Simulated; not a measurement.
# K2OsO2Cl4, a composed functional: a self-consistent calculation at fixed positions

Program: an electronic-structure code (development build), plane waves with its own PAW datasets. The cell is strained, with displaced atoms. It was generated, and needn't be a real material.

## Input

Lengths are in Å, energies in eV and positions fractional. Keys for the starting density, mixing and convergence are left out.

```yaml
crystal:
  lattice:
    - [-3.537929, 3.552498, 4.481062]
    - [3.539075, -3.504732, 4.443822]
    - [3.530354, 3.497157, -4.442906]
  atoms:
    - { symbol: K, position: [0.739929, 0.222086, 0.473993] }
    - { symbol: K, position: [0.262117, 0.759939, 0.496496] }
    - { symbol: Os, position: [0.988288, 0.006378, 0.991545] }
    - { symbol: O, position: [0.231628, 0.226461, 0.023699] }
    - { symbol: O, position: [0.799035, 0.793632, 0.98068] }
    - { symbol: Cl, position: [0.276487, 0.226538, 0.501365] }
    - { symbol: Cl, position: [0.226612, 0.736552, 0.979985] }
    - { symbol: Cl, position: [0.759896, 0.737297, 0.500344] }
    - { symbol: Cl, position: [0.728146, 0.247417, 0.97794] }
kpoints:
  mp_grid: { grid: [3, 3, 4], shift: [0.0, 0.0, 0.0] }
magnetization:
  spin_polarized: false
scf:
  occupations: { method: fermi_dirac }
  lower_state_search: "off"
hamiltonian:
  pseudopotentials: { kind: paw }
  xc: { exchange: { rpbe: 0.24, rpw86: 0.76 }, correlation: lda }
basis:
  ecutwfc: 420
```

## Result

- Free energy: -20288.4433 eV per cell, -2254.2715 eV per atom (its zero depends on the PAW datasets)
- Energy extrapolated to zero smearing: -20288.4422 eV per cell
- Valence electrons: 74
- k-points at the start of the run: 19
- Spin: not polarised

Electrons near each atom are the smooth valence density's integral over a sphere (radii in Å: K 1.40, Os 1.40, O 0.95, Cl 1.28). The spheres may overlap, only waves up to 11 Å⁻¹ are summed, and the values aren't ionic charges.

| Atom | Electrons |
|---|---|
| K 1 | 7.80 |
| K 2 | 7.80 |
| Os 3 | 15.09 |
| O 4 | 5.49 |
| O 5 | 5.65 |
| Cl 6 | 6.21 |
| Cl 7 | 6.21 |
| Cl 8 | 6.23 |
| Cl 9 | 6.21 |

Long-wave Fourier components of the smooth valence density, as its integral over the cell times exp(-iG·r), in electrons:

| h k l | d, Å | Re | Im |
|---|---|---|---|
| 1 0 0 | 5.561 | 13.7 | 0.71 |
| 0 1 0 | 5.542 | 17.0 | -0.59 |
| 1 0 -1 | 5.541 | 17.4 | -0.16 |
| 0 1 -1 | 5.503 | 15.0 | -1.38 |
| 1 -1 0 | 4.997 | 9.16 | -1.57 |
| 0 0 1 | 4.986 | 9.34 | 0.74 |
| 1 1 -1 | 4.462 | 10.6 | 2.28 |
| 1 -1 -1 | 3.535 | 14.0 | 0.93 |
| 1 -1 1 | 3.525 | 14.3 | 1.67 |
| 2 0 -1 | 3.341 | 12.5 | -1.79 |
| 1 1 0 | 3.338 | 11.8 | 3.77 |
| 0 2 -1 | 3.316 | 12.2 | 1.85 |
| 1 1 -2 | 3.312 | 13.2 | -1.90 |
| 2 -1 0 | 2.985 | 9.88 | 1.69 |

This state isn't known to be the ground state.
